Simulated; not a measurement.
# SrRb2Cl6, PBEsol: a self-consistent calculation at fixed positions

Program: an electronic-structure code (development build), plane waves with its own PAW datasets. The cell is a known structure type with other elements put in, then strained and with its atoms displaced. It was generated, and needn't be a real material.

## Input

Lengths are in Å, energies in eV and positions fractional. Keys for the starting density, mixing and convergence are left out.

```yaml
crystal:
  lattice:
    - [0.032981, 5.401916, 5.138307]
    - [5.197731, 0.128926, 5.042362]
    - [5.223852, 5.332092, 0.102805]
  atoms:
    - { symbol: Sr, position: [0.012009, 0.984042, 0.00387] }
    - { symbol: Rb, position: [0.235719, 0.253623, 0.2587] }
    - { symbol: Rb, position: [0.772941, 0.763782, 0.746079] }
    - { symbol: Cl, position: [0.783806, 0.26062, 0.228453] }
    - { symbol: Cl, position: [0.231241, 0.761559, 0.252755] }
    - { symbol: Cl, position: [0.23658, 0.754141, 0.754523] }
    - { symbol: Cl, position: [0.779156, 0.222471, 0.770484] }
    - { symbol: Cl, position: [0.212937, 0.263774, 0.76098] }
    - { symbol: Cl, position: [0.764183, 0.769473, 0.248876] }
kpoints:
  mp_grid: { grid: [3, 3, 3], shift: [0.0, 0.5, 0.0] }
magnetization:
  spin_polarized: false
scf:
  occupations: { method: fermi_dirac, width: 0.0116 }
  lower_state_search: "off"
hamiltonian:
  pseudopotentials: { kind: paw }
  xc: pbesol
basis:
  ecutwfc: 420
```

## Result

- Free energy: -16301.4687 eV per cell, -1811.2743 eV per atom (its zero depends on the PAW datasets)
- Energy extrapolated to zero smearing: -16301.4625 eV per cell
- Valence electrons: 70
- k-points at the start of the run: 14
- Spin: not polarised

Electrons near each atom are the smooth valence density's integral over a sphere (radii in Å: Sr 1.40, Rb 1.40, Cl 1.28). The spheres may overlap, only waves up to 11 Å⁻¹ are summed, and the values aren't ionic charges.

| Atom | Electrons |
|---|---|
| Sr 1 | 8.66 |
| Rb 2 | 7.43 |
| Rb 3 | 7.43 |
| Cl 4 | 6.11 |
| Cl 5 | 6.16 |
| Cl 6 | 6.16 |
| Cl 7 | 6.16 |
| Cl 8 | 6.13 |
| Cl 9 | 6.19 |

Long-wave Fourier components of the smooth valence density, as its integral over the cell times exp(-iG·r), in electrons:

| h k l | d, Å | Re | Im |
|---|---|---|---|
| 1 1 1 | 6.077 | 7.99 | 0.07 |
| 1 0 0 | 6.027 | 15.0 | -0.67 |
| 0 0 1 | 5.917 | 9.34 | -0.20 |
| 0 1 0 | 5.879 | 9.62 | 0.85 |
| 1 0 1 | 5.299 | 5.66 | 1.34 |
| 0 1 1 | 5.194 | 5.32 | -0.38 |
| 1 1 0 | 5.036 | 5.61 | 0.58 |
| 1 1 2 | 3.730 | 7.22 | -0.98 |
| 2 1 1 | 3.723 | 7.39 | -2.06 |
| 1 -1 0 | 3.689 | 7.31 | 1.66 |
| 1 2 1 | 3.618 | 7.25 | 1.36 |
| 1 0 -1 | 3.614 | 7.50 | 0.06 |
| 0 1 -1 | 3.583 | 7.15 | -0.97 |
| 2 1 2 | 3.220 | 5.34 | -0.29 |

This state isn't known to be the ground state.
